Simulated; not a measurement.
# Tm2Sb2, PBE: a self-consistent calculation at fixed positions

Program: an electronic-structure code (development build), plane waves with its own PAW datasets. The cell matches entry 9008752 of the Crystallography Open Database, at 0.994 times its volume per atom.

## Input

Lengths are in Å, energies in eV and positions fractional. Keys for the starting density, mixing and convergence are left out.

```yaml
crystal:
  lattice:
    - [3.03509894, 3.03509894, 6.07019788]
    - [6.07019788, 3.03509894, 3.03509894]
    - [3.03509894, 6.07019788, 3.03509894]
  atoms:
    - { symbol: Tm, position: [0.0, 0.0, 0.0], spin: 2.0 }
    - { symbol: Tm, position: [0.5, 0.5, 0.5], spin: -2.0 }
    - { symbol: Sb, position: [0.25, 0.25, 0.25], spin: 0.0 }
    - { symbol: Sb, position: [0.75, 0.75, 0.75], spin: 0.0 }
kpoints:
  mp_grid: { grid: [5, 5, 5], shift: [0.5, 0.5, 0.5] }
magnetization:
  spin_polarized: true
scf:
  occupations: { method: fermi_dirac }
hamiltonian:
  pseudopotentials: { kind: paw }
  xc: pbe
basis:
  ecutwfc: 420
```

## Result

- Free energy: -38795.8869 eV per cell, -9698.9717 eV per atom (its zero depends on the PAW datasets)
- Energy extrapolated to zero smearing: -38795.6659 eV per cell
- Valence electrons: 76
- k-points at the start of the run: 63 (the crystal's symmetry wasn't imposed)
- Spin: collinear
- Total spin moment of the cell: about 0.0 μB

Electrons near each atom are the smooth valence density's integral over a sphere (radii in Å: Tm 1.40, Sb 1.40). The spheres may overlap, only waves up to 11 Å⁻¹ are summed, and the values aren't ionic charges. The spin moments are the program's own, from other spheres that don't overlap.

| Atom | Electrons | Spin moment, μB |
|---|---|---|
| Tm 1 | 20.82 | 1.47 |
| Tm 2 | 20.82 | -1.47 |
| Sb 3 | 13.30 | 0.00 |
| Sb 4 | 13.30 | 0.00 |

Long-wave Fourier components of the smooth valence density, as its integral over the cell times exp(-iG·r), in electrons:

| h k l | d, Å | Re | Im |
|---|---|---|---|
| 0 1 1 | 3.505 | 13.9 | 0.00 |
| 1 0 1 | 3.505 | 13.9 | 0.00 |
| 1 1 0 | 3.505 | 13.9 | 0.00 |
| 2 2 2 | 3.505 | 13.9 | 0.00 |
| 1 1 2 | 3.035 | 49.6 | 0.00 |
| 1 2 1 | 3.035 | 49.6 | 0.00 |
| 2 1 1 | 3.035 | 49.6 | 0.00 |
| 3 3 2 | 2.146 | 37.4 | 0.00 |
| 0 1 -1 | 2.146 | 37.4 | 0.00 |
| 1 -1 0 | 2.146 | 37.4 | 0.00 |
| 2 3 3 | 2.146 | 37.4 | 0.00 |
| 1 0 -1 | 2.146 | 37.4 | 0.00 |
| 3 2 3 | 2.146 | 37.4 | 0.00 |
| 1 2 3 | 1.830 | 10.8 | 0.00 |

This state isn't known to be the ground state. An open f shell has many self-consistent states, and a run often ends in a higher one.
